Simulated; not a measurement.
# Tm2S2Br2, a composed functional: a self-consistent calculation at fixed positions

Program: an electronic-structure code (development build), plane waves with its own PAW datasets. The cell is a known structure type with other elements put in, then strained and with its atoms displaced. It was generated, and needn't be a real material.

## Input

Lengths are in Å, energies in eV and positions fractional. Keys for the starting density, mixing and convergence are left out.

```yaml
crystal:
  lattice:
    - [4.242562, 0.001574, -0.016322]
    - [0.001574, 4.253536, 0.02493]
    - [-0.030724, 0.046928, 8.138776]
  atoms:
    - { symbol: Tm, position: [0.985135, 0.509084, 0.153124] }
    - { symbol: Tm, position: [0.45904, 0.961022, 0.840207] }
    - { symbol: S, position: [0.963832, 0.990707, 0.981531] }
    - { symbol: S, position: [0.453337, 0.494119, 0.004173] }
    - { symbol: Br, position: [0.052432, 0.487202, 0.638469] }
    - { symbol: Br, position: [0.539911, 5.7e-05, 0.366821] }
kpoints:
  mp_grid: { grid: [4, 4, 3], shift: [0.5, 0.5, 0.0] }
magnetization:
  spin_polarized: false
scf:
  occupations: { method: fermi_dirac, width: 0.041 }
  lower_state_search: standard
hamiltonian:
  pseudopotentials: { kind: paw }
  xc: { exchange: r2scan, correlation: pbesol }
basis:
  ecutwfc: 500
```

## Result

- Free energy: -33291.2410 eV per cell, -5548.5402 eV per atom (its zero depends on the PAW datasets)
- Energy extrapolated to zero smearing: -33291.1880 eV per cell
- Valence electrons: 72
- k-points at the start of the run: 24
- Spin: not polarised

Electrons near each atom are the smooth valence density's integral over a sphere (radii in Å: Tm 1.40, S 1.32, Br 1.40). The spheres may overlap, only waves up to 11 Å⁻¹ are summed, and the values aren't ionic charges.

| Atom | Electrons |
|---|---|
| Tm 1 | 21.03 |
| Tm 2 | 21.10 |
| S 3 | 5.76 |
| S 4 | 5.78 |
| Br 5 | 6.10 |
| Br 6 | 6.07 |

Long-wave Fourier components of the smooth valence density, as its integral over the cell times exp(-iG·r), in electrons:

| h k l | d, Å | Re | Im |
|---|---|---|---|
| 0 0 1 | 8.138 | 26.3 | 1.12 |
| 0 1 0 | 4.253 | -0.50 | 5.27 |
| 1 0 0 | 4.242 | 0.48 | -3.59 |
| 0 0 2 | 4.069 | -7.16 | 0.17 |
| 0 1 1 | 3.788 | -3.57 | 26.3 |
| 1 0 -1 | 3.774 | -5.73 | 20.6 |
| 0 1 -1 | 3.752 | 1.53 | -19.8 |
| 1 0 1 | 3.750 | 7.86 | -23.7 |
| 1 1 0 | 3.005 | -29.8 | -5.05 |
| 1 -1 0 | 3.002 | -31.3 | 0.47 |
| 0 1 2 | 2.958 | -3.79 | 33.0 |
| 1 0 -2 | 2.948 | -2.34 | 33.9 |
| 1 0 2 | 2.925 | 4.01 | -31.6 |
| 0 1 -2 | 2.923 | 1.94 | -36.2 |

This state isn't known to be the ground state.
